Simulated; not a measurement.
# S6H6Gd2, PBE: a self-consistent calculation at fixed positions

Program: an electronic-structure code (development build), plane waves with its own PAW datasets. The cell is a known structure type with other elements put in, then strained and with its atoms displaced. It was generated, and needn't be a real material.

## Input

Lengths are in Å, energies in eV and positions fractional. Keys for the starting density, mixing and convergence are left out.

```yaml
crystal:
  lattice:
    - [3.607042, 6.284378, -0.027555]
    - [-3.650886, 6.309692, 0.002225]
    - [-0.017085, -0.00839, 4.189764]
  atoms:
    - { symbol: S, position: [0.412556, 0.906179, 0.25636] }
    - { symbol: S, position: [0.071346, 0.318604, 0.73155] }
    - { symbol: S, position: [0.703763, 0.389125, 0.265057] }
    - { symbol: S, position: [0.620718, 0.069693, 0.755993] }
    - { symbol: S, position: [0.921291, 0.707627, 0.246721] }
    - { symbol: S, position: [0.314951, 0.597728, 0.717638] }
    - { symbol: H, position: [0.251247, 0.885706, 0.237052] }
    - { symbol: H, position: [0.123392, 0.136792, 0.736574] }
    - { symbol: H, position: [0.878206, 0.247916, 0.249342] }
    - { symbol: H, position: [0.735082, 0.136842, 0.732888] }
    - { symbol: H, position: [0.88475, 0.864882, 0.233342] }
    - { symbol: H, position: [0.129103, 0.729649, 0.750672] }
    - { symbol: Gd, position: [0.330332, 0.342123, 0.251127] }
    - { symbol: Gd, position: [0.681512, 0.644561, 0.761606] }
kpoints:
  mp_grid: { grid: [3, 3, 4], shift: [0.5, 0.5, 0.5] }
magnetization:
  spin_polarized: false
scf:
  occupations: { method: fermi_dirac }
  lower_state_search: "off"
hamiltonian:
  pseudopotentials: { kind: paw }
  xc: pbe
basis:
  ecutwfc: 420
```

## Result

- Free energy: -24162.9812 eV per cell, -1725.9272 eV per atom (its zero depends on the PAW datasets)
- Energy extrapolated to zero smearing: -24162.1956 eV per cell
- Valence electrons: 78
- k-points at the start of the run: 18
- Spin: not polarised

Electrons near each atom are the smooth valence density's integral over a sphere (radii in Å: S 1.32, H 0.66, Gd 1.40). The spheres may overlap, only waves up to 11 Å⁻¹ are summed, and the values aren't ionic charges.

| Atom | Electrons |
|---|---|
| S 1 | 5.65 |
| S 2 | 5.78 |
| S 3 | 5.79 |
| S 4 | 5.74 |
| S 5 | 5.88 |
| S 6 | 5.74 |
| H 7 | 0.86 |
| H 8 | 0.94 |
| H 9 | 0.97 |
| H 10 | 0.98 |
| H 11 | 1.15 |
| H 12 | 0.91 |
| Gd 13 | 15.84 |
| Gd 14 | 15.90 |

Long-wave Fourier components of the smooth valence density, as its integral over the cell times exp(-iG·r), in electrons:

| h k l | d, Å | Re | Im |
|---|---|---|---|
| 0 1 0 | 6.307 | -18.4 | -0.23 |
| 1 1 0 | 6.297 | -15.0 | 0.39 |
| 1 0 0 | 6.269 | -14.0 | 1.71 |
| 0 0 1 | 4.190 | -0.69 | -0.12 |
| 1 2 0 | 3.645 | 14.3 | 1.19 |
| 1 -1 0 | 3.629 | 15.1 | -0.43 |
| 2 1 0 | 3.623 | 16.6 | -0.34 |
| 1 0 -1 | 3.498 | 15.1 | 0.72 |
| 0 1 1 | 3.498 | -12.6 | -0.29 |
| 1 1 -1 | 3.495 | -16.1 | -0.44 |
| 0 1 -1 | 3.482 | 13.4 | 2.37 |
| 1 1 1 | 3.482 | 14.2 | -0.47 |
| 1 0 1 | 3.469 | -15.5 | 2.28 |
| 0 2 0 | 3.154 | -8.69 | 0.51 |

This state isn't known to be the ground state.
